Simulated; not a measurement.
# O8Co4BaSr, r2SCAN: a self-consistent calculation at fixed positions

Program: an electronic-structure code (development build), plane waves with its own PAW datasets. The cell is a known structure type with other elements put in, at an estimated volume. It was generated, and needn't be a real material.

## Input

Lengths are in Å, energies in eV and positions fractional. Keys for the starting density, mixing and convergence are left out.

```yaml
crystal:
  lattice:
    - [5.455635, 0.0, 0.0]
    - [-2.727817, 4.72472, 0.0]
    - [0.0, 0.0, 8.109376]
  symmetry: { detect: false, time_reversal: true }
  atoms:
    - { symbol: O, position: [0.3333, 0.6667, 0.0] }
    - { symbol: O, position: [0.6667, 0.3333, 0.0] }
    - { symbol: O, position: [0.346, 0.0, 0.28] }
    - { symbol: O, position: [0.0, 0.346, 0.28] }
    - { symbol: O, position: [0.654, 0.654, 0.28] }
    - { symbol: O, position: [0.0, 0.654, 0.72] }
    - { symbol: O, position: [0.654, 0.0, 0.72] }
    - { symbol: O, position: [0.346, 0.346, 0.72] }
    - { symbol: Co, position: [0.3333, 0.6667, 0.225], spin: 3.0 }
    - { symbol: Co, position: [0.3333, 0.6667, 0.775], spin: -3.0 }
    - { symbol: Co, position: [0.6667, 0.3333, 0.775], spin: -3.0 }
    - { symbol: Co, position: [0.6667, 0.3333, 0.225], spin: 3.0 }
    - { symbol: Ba, position: [0.0, 0.0, 0.0] }
    - { symbol: Sr, position: [0.0, 0.0, 0.5] }
kpoints:
  mp_grid: { grid: [4, 4, 3], shift: [0.0, 0.0, 0.5] }
magnetization:
  spin_polarized: true
scf:
  occupations: { method: fermi_dirac }
hamiltonian:
  pseudopotentials: { kind: paw }
  xc: r2scan
basis:
  ecutwfc: 500
```

## Result

- Free energy: -34598.2801 eV per cell, -2471.3057 eV per atom (its zero depends on the PAW datasets)
- Energy extrapolated to zero smearing: -34598.2005 eV per cell
- Valence electrons: 136
- k-points at the start of the run: 26
- Spin: collinear
- Total spin moment of the cell: about 0.0 μB

Electrons near each atom are the smooth valence density's integral over a sphere (radii in Å: O 0.95, Co 1.39, Ba 1.40, Sr 1.40). The spheres may overlap, only waves up to 11 Å⁻¹ are summed, and the values aren't ionic charges. The spin moments are the program's own, from other spheres that don't overlap.

| Atom | Electrons | Spin moment, μB |
|---|---|---|
| O 1 | 5.69 | 0.00 |
| O 2 | 5.69 | 0.00 |
| O 3 | 5.72 | -0.02 |
| O 4 | 5.72 | 0.02 |
| O 5 | 5.72 | -0.01 |
| O 6 | 5.72 | -0.02 |
| O 7 | 5.72 | 0.01 |
| O 8 | 5.72 | 0.02 |
| Co 9 | 17.57 | 2.52 |
| Co 10 | 17.57 | -2.52 |
| Co 11 | 17.57 | 2.52 |
| Co 12 | 17.57 | -2.52 |
| Ba 13 | 7.32 | 0.00 |
| Sr 14 | 8.00 | 0.00 |

Long-wave Fourier components of the smooth valence density, as its integral over the cell times exp(-iG·r), in electrons:

| h k l | d, Å | Re | Im |
|---|---|---|---|
| 0 0 1 | 8.109 | 14.9 | 0.00 |
| 0 1 0 | 4.725 | -23.1 | 0.00 |
| 1 0 0 | 4.725 | -23.1 | 0.00 |
| 1 -1 0 | 4.725 | -23.1 | 0.00 |
| 0 1 1 | 4.082 | -10.3 | 0.03 |
| 0 1 -1 | 4.082 | -10.3 | -0.01 |
| 1 0 1 | 4.082 | -10.3 | 0.02 |
| 1 0 -1 | 4.082 | -10.3 | 0.02 |
| 1 -1 1 | 4.082 | -10.3 | -0.01 |
| 1 -1 -1 | 4.082 | -10.3 | 0.03 |
| 0 0 2 | 4.055 | -60.3 | 0.00 |
| 0 1 2 | 3.077 | 28.6 | 0.01 |
| 0 1 -2 | 3.077 | 28.6 | 0.01 |
| 1 0 2 | 3.077 | 28.6 | 0.01 |

This state isn't known to be the ground state.
